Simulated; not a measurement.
# Ga4Na, a composed functional: a self-consistent calculation at fixed positions

Program: an electronic-structure code (development build), plane waves with its own PAW datasets. The cell matches entry 2106081 of the Crystallography Open Database, at 0.990 times its volume per atom.

## Input

Lengths are in Å, energies in eV and positions fractional. Keys for the starting density, mixing and convergence are left out.

```yaml
crystal:
  lattice:
    - [0.0, 4.20921, 0.0]
    - [4.20921, 0.0, 0.0]
    - [2.104605, 2.104605, -5.57673]
  atoms:
    - { symbol: Ga, position: [0.381, 0.381, 0.238] }
    - { symbol: Ga, position: [0.619, 0.619, 0.762] }
    - { symbol: Na, position: [0.0, 0.0, 0.0] }
    - { symbol: Ga, position: [0.75, 0.25, 0.5] }
    - { symbol: Ga, position: [0.25, 0.75, 0.5] }
kpoints:
  mp_grid: { grid: [5, 5, 3], shift: [0.5, 0.5, 0.5] }
magnetization:
  spin_polarized: false
scf:
  occupations: { method: fermi_dirac }
  lower_state_search: "off"
hamiltonian:
  pseudopotentials: { kind: paw }
  xc: { exchange: r2scan, correlation: pbe }
basis:
  ecutwfc: 500
```

## Result

- Free energy: -16648.0380 eV per cell, -3329.6076 eV per atom (its zero depends on the PAW datasets)
- Energy extrapolated to zero smearing: -16648.0163 eV per cell
- Valence electrons: 61
- k-points at the start of the run: 24
- Spin: not polarised

Electrons near each atom are the smooth valence density's integral over a sphere (radii in Å: Ga 1.40, Na 1.40). The spheres may overlap, only waves up to 11 Å⁻¹ are summed, and the values aren't ionic charges.

| Atom | Electrons |
|---|---|
| Ga 1 | 12.19 |
| Ga 2 | 12.19 |
| Na 3 | 8.20 |
| Ga 4 | 12.11 |
| Ga 5 | 12.11 |

Long-wave Fourier components of the smooth valence density, as its integral over the cell times exp(-iG·r), in electrons:

| h k l | d, Å | Re | Im |
|---|---|---|---|
| 0 0 1 | 5.577 | -13.2 | 0.00 |
| 0 1 0 | 3.938 | -7.91 | 0.00 |
| 0 1 1 | 3.938 | -7.92 | 0.00 |
| 1 0 0 | 3.938 | -7.91 | 0.00 |
| 1 0 1 | 3.938 | -7.92 | 0.00 |
| 1 1 1 | 2.976 | 6.55 | 0.00 |
| 1 -1 0 | 2.976 | 6.55 | 0.00 |
| 0 0 2 | 2.788 | 6.57 | 0.00 |
| 0 1 2 | 2.787 | 17.3 | 0.00 |
| 0 1 -1 | 2.787 | 17.3 | 0.00 |
| 1 0 2 | 2.787 | 17.3 | 0.00 |
| 1 0 -1 | 2.787 | 17.3 | 0.00 |
| 1 1 0 | 2.626 | 24.3 | 0.00 |
| 1 1 2 | 2.626 | 24.3 | 0.00 |

This state isn't known to be the ground state.
